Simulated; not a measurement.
# Pb2Pd4Pr4, a composed functional: a self-consistent calculation at fixed positions

Program: an electronic-structure code (development build), plane waves with its own PAW datasets. The cell is strained, with displaced atoms. It was generated, and needn't be a real material.

## Input

Lengths are in Å, energies in eV and positions fractional. Keys for the starting density, mixing and convergence are left out.

```yaml
crystal:
  lattice:
    - [8.08353, -0.078139, 0.004613]
    - [-0.078139, 8.280305, 0.002416]
    - [0.002247, 0.001176, 3.85575]
  atoms:
    - { symbol: Pb, position: [0.003258, 0.013903, 0.985446] }
    - { symbol: Pb, position: [0.496268, 0.496334, 0.977929] }
    - { symbol: Pd, position: [0.365096, 0.880248, 0.01089] }
    - { symbol: Pd, position: [0.134566, 0.367695, 0.004362] }
    - { symbol: Pd, position: [0.611545, 0.115809, 0.96555] }
    - { symbol: Pd, position: [0.865539, 0.627038, 0.042143] }
    - { symbol: Pr, position: [0.178645, 0.664781, 0.514416] }
    - { symbol: Pr, position: [0.330718, 0.174023, 0.49529] }
    - { symbol: Pr, position: [0.818543, 0.315285, 0.512767] }
    - { symbol: Pr, position: [0.67153, 0.824214, 0.551] }
kpoints:
  mp_grid: { grid: [3, 2, 5], shift: [0.5, 0.0, 0.0] }
magnetization:
  spin_polarized: false
scf:
  occupations: { method: cold, width: 0.0196 }
  lower_state_search: "off"
hamiltonian:
  pseudopotentials: { kind: paw }
  xc: { exchange: { b88: 0.53, slater: 0.47 }, correlation: lda }
basis:
  ecutwfc: 420
```

## Result

- Free energy: -79070.2900 eV per cell, -7907.0290 eV per atom (its zero depends on the PAW datasets)
- Energy extrapolated to zero smearing: -79070.2886 eV per cell
- Valence electrons: 152
- k-points at the start of the run: 16
- Spin: not polarised

Electrons near each atom are the smooth valence density's integral over a sphere (radii in Å: Pb 1.40, Pd 1.40, Pr 1.40). The spheres may overlap, only waves up to 11 Å⁻¹ are summed, and the values aren't ionic charges.

| Atom | Electrons |
|---|---|
| Pb 1 | 12.06 |
| Pb 2 | 12.09 |
| Pd 3 | 17.30 |
| Pd 4 | 17.28 |
| Pd 5 | 17.34 |
| Pd 6 | 17.25 |
| Pr 7 | 10.40 |
| Pr 8 | 10.44 |
| Pr 9 | 10.40 |
| Pr 10 | 10.42 |

Long-wave Fourier components of the smooth valence density, as its integral over the cell times exp(-iG·r), in electrons:

| h k l | d, Å | Re | Im |
|---|---|---|---|
| 0 1 0 | 8.279 | 1.73 | -2.07 |
| 1 0 0 | 8.082 | -2.90 | -2.18 |
| 1 -1 0 | 5.840 | -14.5 | -0.28 |
| 1 1 0 | 5.729 | -18.3 | -0.47 |
| 0 2 0 | 4.140 | 1.70 | -2.55 |
| 2 0 0 | 4.041 | -1.88 | 0.12 |
| 0 0 1 | 3.856 | 43.3 | 3.65 |
| 1 -2 0 | 3.713 | -20.5 | 0.24 |
| 2 -1 0 | 3.659 | 20.0 | 2.85 |
| 1 2 0 | 3.656 | 15.6 | -1.99 |
| 2 1 0 | 3.605 | -13.5 | -3.75 |
| 0 1 1 | 3.496 | 4.21 | 3.56 |
| 0 1 -1 | 3.494 | -1.07 | -4.46 |
| 1 0 1 | 3.482 | -2.85 | -6.94 |

This state isn't known to be the ground state.
